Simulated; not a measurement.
# SO2Sm2, a composed functional: a self-consistent calculation at fixed positions

Program: an electronic-structure code (development build), plane waves with its own PAW datasets. The cell matches entry 4124660 of the Crystallography Open Database, at 1.026 times its volume per atom.

## Input

Lengths are in Å, energies in eV and positions fractional. Keys for the starting density, mixing and convergence are left out.

```yaml
crystal:
  lattice:
    - [3.92685942, 0.0, 0.0]
    - [-1.96342971, 3.40075668, 0.0]
    - [0.0, 0.0, 6.77472511]
  atoms:
    - { symbol: S, position: [0.0, 0.0, 0.0] }
    - { symbol: O, position: [0.3333, 0.6667, 0.64] }
    - { symbol: O, position: [0.6667, 0.3333, 0.36] }
    - { symbol: Sm, position: [0.3333, 0.6667, 0.29] }
    - { symbol: Sm, position: [0.6667, 0.3333, 0.71] }
kpoints:
  mp_grid: { grid: [5, 5, 3], shift: [0.0, 0.0, 0.0] }
magnetization:
  spin_polarized: false
scf:
  occupations: { method: gaussian, width: 0.1056 }
  lower_state_search: "off"
hamiltonian:
  pseudopotentials: { kind: paw }
  xc:
    exchange: { pbe: { weight: 1.0, kappa: 0.536, mu: 0.1249 } }
    correlation: pbe
basis:
  ecutwfc: 420
```

## Result

- Free energy: -18262.0895 eV per cell, -3652.4179 eV per atom (its zero depends on the PAW datasets)
- Energy extrapolated to zero smearing: -18261.8954 eV per cell
- Valence electrons: 50
- k-points at the start of the run: 24
- Spin: not polarised

Electrons near each atom are the smooth valence density's integral over a sphere (radii in Å: S 1.32, O 0.95, Sm 1.40). The spheres may overlap, only waves up to 11 Å⁻¹ are summed, and the values aren't ionic charges.

| Atom | Electrons |
|---|---|
| S 1 | 5.27 |
| O 2 | 5.63 |
| O 3 | 5.63 |
| Sm 4 | 13.73 |
| Sm 5 | 13.73 |

Long-wave Fourier components of the smooth valence density, as its integral over the cell times exp(-iG·r), in electrons:

| h k l | d, Å | Re | Im |
|---|---|---|---|
| 0 0 1 | 6.775 | -8.91 | 0.00 |
| 1 -1 0 | 3.401 | -11.4 | 0.00 |
| 0 1 0 | 3.401 | -11.3 | 0.00 |
| 1 0 0 | 3.401 | -11.3 | 0.00 |
| 0 0 2 | 3.387 | -15.5 | 0.00 |
| 1 -1 1 | 3.039 | 16.4 | 0.00 |
| 1 -1 -1 | 3.039 | -0.78 | 0.00 |
| 0 1 1 | 3.039 | 16.4 | 0.00 |
| 0 1 -1 | 3.039 | -0.79 | 0.00 |
| 1 0 1 | 3.039 | -0.79 | 0.00 |
| 1 0 -1 | 3.039 | 16.4 | 0.00 |
| 1 -1 2 | 2.400 | 8.84 | 0.00 |
| 1 -1 -2 | 2.400 | 7.38 | 0.00 |
| 0 1 2 | 2.400 | 8.83 | 0.00 |

This state isn't known to be the ground state.
